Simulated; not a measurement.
# La4Pb2Zn10, r2SCAN: a self-consistent calculation at fixed positions

Program: an electronic-structure code (development build), plane waves with its own PAW datasets. The cell matches entry 4335666 of the Crystallography Open Database, at 1.050 times its volume per atom.

## Input

Lengths are in Å, energies in eV and positions fractional. Keys for the starting density, mixing and convergence are left out.

```yaml
crystal:
  lattice:
    - [2.3147357, 8.55628964, 0.0]
    - [2.3147357, -8.55628964, 0.0]
    - [0.0, 0.0, -9.32205808]
  atoms:
    - { symbol: La, position: [0.7941, 0.2059, 0.75] }
    - { symbol: La, position: [0.2059, 0.7941, 0.25] }
    - { symbol: La, position: [0.0, 0.0, 0.0] }
    - { symbol: La, position: [0.0, 0.0, 0.5] }
    - { symbol: Pb, position: [0.44414, 0.55586, 0.75] }
    - { symbol: Pb, position: [0.55586, 0.44414, 0.25] }
    - { symbol: Zn, position: [0.18537, 0.81463, 0.89151] }
    - { symbol: Zn, position: [0.81463, 0.18537, 0.39151] }
    - { symbol: Zn, position: [0.81463, 0.18537, 0.10849] }
    - { symbol: Zn, position: [0.18537, 0.81463, 0.60849] }
    - { symbol: Zn, position: [0.34295, 0.65705, 0.98612] }
    - { symbol: Zn, position: [0.65705, 0.34295, 0.48612] }
    - { symbol: Zn, position: [0.65705, 0.34295, 0.01388] }
    - { symbol: Zn, position: [0.34295, 0.65705, 0.51388] }
    - { symbol: Zn, position: [0.60411, 0.39589, 0.75] }
    - { symbol: Zn, position: [0.39589, 0.60411, 0.25] }
kpoints:
  mp_grid: { grid: [4, 4, 2], shift: [0.5, 0.5, 0.5] }
magnetization:
  spin_polarized: false
scf:
  occupations: { method: fermi_dirac, width: 0.0182 }
  lower_state_search: "off"
hamiltonian:
  pseudopotentials: { kind: paw }
  xc: r2scan
basis:
  ecutwfc: 500
```

## Result

- Free energy: -82164.6150 eV per cell, -5135.2884 eV per atom (its zero depends on the PAW datasets)
- Energy extrapolated to zero smearing: -82164.6115 eV per cell
- Valence electrons: 192
- k-points at the start of the run: 6
- Spin: not polarised

Electrons near each atom are the smooth valence density's integral over a sphere (radii in Å: La 1.40, Pb 1.40, Zn 1.40). The spheres may overlap, only waves up to 11 Å⁻¹ are summed, and the values aren't ionic charges.

| Atom | Electrons |
|---|---|
| La 1 | 8.15 |
| La 2 | 8.15 |
| La 3 | 8.10 |
| La 4 | 8.10 |
| Pb 5 | 12.24 |
| Pb 6 | 12.24 |
| Zn 7 | 11.26 |
| Zn 8 | 11.26 |
| Zn 9 | 11.26 |
| Zn 10 | 11.26 |
| Zn 11 | 11.29 |
| Zn 12 | 11.29 |
| Zn 13 | 11.29 |
| Zn 14 | 11.29 |
| Zn 15 | 11.18 |
| Zn 16 | 11.18 |

Long-wave Fourier components of the smooth valence density, as its integral over the cell times exp(-iG·r), in electrons:

| h k l | d, Å | Re | Im |
|---|---|---|---|
| 1 -1 0 | 8.556 | -21.0 | 0.00 |
| 1 -1 1 | 6.304 | 13.3 | 0.00 |
| 1 -1 -1 | 6.304 | -13.3 | 0.00 |
| 0 0 2 | 4.661 | 6.97 | 0.00 |
| 0 1 0 | 4.469 | -24.9 | 0.00 |
| 1 0 0 | 4.469 | -24.9 | 0.00 |
| 2 -2 0 | 4.278 | -25.2 | 0.00 |
| 1 -1 2 | 4.093 | -18.4 | 0.00 |
| 1 -1 -2 | 4.093 | -18.4 | 0.00 |
| 0 1 1 | 4.030 | -8.78 | 0.00 |
| 0 1 -1 | 4.030 | 8.78 | 0.00 |
| 1 0 1 | 4.030 | 8.78 | 0.00 |
| 1 0 -1 | 4.030 | -8.78 | 0.00 |
| 2 -2 1 | 3.888 | -20.7 | 0.00 |

This state isn't known to be the ground state.
